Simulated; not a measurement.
# Ti4Rh3Ir, a composed functional: a self-consistent calculation at fixed positions

Program: an electronic-structure code (development build), plane waves with its own PAW datasets. The cell is a crystal's, with a point defect. It was generated, and needn't be a real material.

## Input

Lengths are in Å, energies in eV and positions fractional. Keys for the starting density, mixing and convergence are left out.

```yaml
crystal:
  lattice:
    - [4.199214, -0.046588, -0.034158]
    - [-0.046588, 4.230289, -0.01679]
    - [-0.05732, -0.028175, 7.103823]
  atoms:
    - { symbol: Ti, position: [0.009631, 0.470588, 0.239568] }
    - { symbol: Ti, position: [0.991111, 0.516611, 0.747621] }
    - { symbol: Ti, position: [0.504225, 0.981692, 0.234903] }
    - { symbol: Ti, position: [0.514727, 0.986993, 0.749209] }
    - { symbol: Rh, position: [0.005893, 0.044702, 0.016809] }
    - { symbol: Rh, position: [0.994245, 0.007697, 0.500574] }
    - { symbol: Rh, position: [0.505029, 0.502846, 0.98576] }
    - { symbol: Ir, position: [0.482321, 0.495599, 0.495007] }
kpoints:
  mp_grid: { grid: [4, 4, 3], shift: [0.5, 0.5, 0.5] }
magnetization:
  spin_polarized: false
scf:
  occupations: { method: gaussian, width: 0.1503 }
  lower_state_search: "off"
hamiltonian:
  pseudopotentials: { kind: paw }
  xc:
    exchange: { pbe: { weight: 1.0, kappa: 0.561, mu: 0.2335 } }
    correlation: { pbe: { weight: 1.0, beta: 0.0725 } }
basis:
  ecutwfc: 420
```

## Result

- Free energy: -41155.7423 eV per cell, -5144.4678 eV per atom (its zero depends on the PAW datasets)
- Energy extrapolated to zero smearing: -41155.7005 eV per cell
- Valence electrons: 116
- k-points at the start of the run: 24
- Spin: not polarised

Electrons near each atom are the smooth valence density's integral over a sphere (radii in Å: Ti 1.40, Rh 1.40, Ir 1.40). The spheres may overlap, only waves up to 11 Å⁻¹ are summed, and the values aren't ionic charges.

| Atom | Electrons |
|---|---|
| Ti 1 | 11.07 |
| Ti 2 | 10.96 |
| Ti 3 | 10.98 |
| Ti 4 | 10.96 |
| Rh 5 | 16.41 |
| Rh 6 | 16.27 |
| Rh 7 | 16.35 |
| Ir 8 | 15.94 |

Long-wave Fourier components of the smooth valence density, as its integral over the cell times exp(-iG·r), in electrons:

| h k l | d, Å | Re | Im |
|---|---|---|---|
| 0 0 1 | 7.103 | 1.55 | -0.60 |
| 0 1 0 | 4.229 | 0.05 | -3.41 |
| 1 0 0 | 4.198 | 0.55 | 0.02 |
| 0 1 -1 | 3.647 | 1.78 | -0.30 |
| 1 0 -1 | 3.640 | 0.64 | 2.76 |
| 0 1 1 | 3.621 | -3.30 | -4.28 |
| 1 0 1 | 3.588 | -2.67 | -1.21 |
| 0 0 2 | 3.551 | 14.7 | -2.74 |
| 1 -1 0 | 3.013 | 13.2 | 7.18 |
| 1 1 0 | 2.947 | 12.2 | -3.74 |
| 1 -1 -1 | 2.780 | -3.23 | 1.38 |
| 1 -1 1 | 2.768 | 2.38 | 0.37 |
| 1 1 -1 | 2.739 | 1.47 | -4.36 |
| 1 0 -2 | 2.733 | 0.84 | 2.78 |

This state isn't known to be the ground state.
